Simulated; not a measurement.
# Sr2MoFeO6, r2SCAN: a self-consistent calculation at fixed positions

Program: an electronic-structure code (development build), plane waves with its own PAW datasets. The cell is a slab in vacuum. It was generated, and needn't be a real material.

## Input

Lengths are in Å, energies in eV and positions fractional. Keys for the starting density, mixing and convergence are left out.

```yaml
crystal:
  lattice:
    - [5.721293, 0.0, 0.0]
    - [0.232993, 5.747221, 0.0]
    - [0.0, 0.0, 14.102522]
  atoms:
    - { symbol: Sr, position: [0.896806, 0.394051, 0.077839] }
    - { symbol: Sr, position: [0.385275, 0.871508, 0.072662] }
    - { symbol: Mo, position: [0.900634, 0.863485, 0.216436], spin: 2.0 }
    - { symbol: Fe, position: [0.378049, 0.352975, 0.228088], spin: 4.0 }
    - { symbol: O, position: [0.403329, 0.378958, 0.092382] }
    - { symbol: O, position: [0.876957, 0.87588, 0.076961] }
    - { symbol: O, position: [0.650275, 0.637102, 0.219767] }
    - { symbol: O, position: [0.631554, 0.119544, 0.224238] }
    - { symbol: O, position: [0.146837, 0.10366, 0.221564] }
    - { symbol: O, position: [0.112584, 0.602692, 0.216819] }
kpoints:
  mp_grid: { grid: [3, 3, 1], shift: [0.5, 0.5, 0.0] }
magnetization:
  spin_polarized: true
scf:
  occupations: { method: fermi_dirac, width: 0.1053 }
hamiltonian:
  pseudopotentials: { kind: paw }
  xc: r2scan
basis:
  ecutwfc: 500
```

## Result

- Free energy: -19978.3719 eV per cell, -1997.8372 eV per atom (its zero depends on the PAW datasets)
- Energy extrapolated to zero smearing: -19978.3007 eV per cell
- Valence electrons: 86
- k-points at the start of the run: 5
- Spin: collinear
- Total spin moment of the cell: about 4.0 μB

Electrons near each atom are the smooth valence density's integral over a sphere (radii in Å: Sr 1.40, Mo 1.40, Fe 1.40, O 0.95). The spheres may overlap, only waves up to 11 Å⁻¹ are summed, and the values aren't ionic charges. The spin moments are the program's own, from other spheres that don't overlap.

| Atom | Electrons | Spin moment, μB |
|---|---|---|
| Sr 1 | 7.94 | 0.00 |
| Sr 2 | 7.92 | 0.00 |
| Mo 3 | 12.98 | -0.36 |
| Fe 4 | 15.55 | 3.66 |
| O 5 | 5.59 | 0.19 |
| O 6 | 5.63 | -0.01 |
| O 7 | 5.62 | 0.09 |
| O 8 | 5.63 | 0.17 |
| O 9 | 5.66 | 0.13 |
| O 10 | 5.72 | 0.04 |

Long-wave Fourier components of the smooth valence density, as the integral over the cell of the density times exp(-iG·r), in electrons:

| h k l | d, Å | Re | Im |
|---|---|---|---|
| 0 0 1 | 14.102 | 36.4 | -67.1 |
| 0 0 2 | 7.051 | -31.7 | -41.2 |
| 0 1 0 | 5.747 | -1.50 | -1.51 |
| 1 0 0 | 5.717 | -0.82 | -2.25 |
| 0 1 1 | 5.322 | -2.87 | 3.10 |
| 0 1 -1 | 5.322 | 2.32 | -0.16 |
| 1 0 1 | 5.298 | -1.99 | 1.43 |
| 1 0 -1 | 5.298 | 3.22 | -0.76 |
| 0 0 3 | 4.701 | -21.3 | 14.6 |
| 0 1 2 | 4.455 | 2.41 | 5.16 |
| 0 1 -2 | 4.455 | 0.64 | 3.31 |
| 1 0 2 | 4.441 | 1.61 | 2.48 |
| 1 0 -2 | 4.441 | 1.64 | 4.02 |
| 1 1 0 | 4.138 | -3.71 | 20.7 |

This state isn't known to be the ground state.
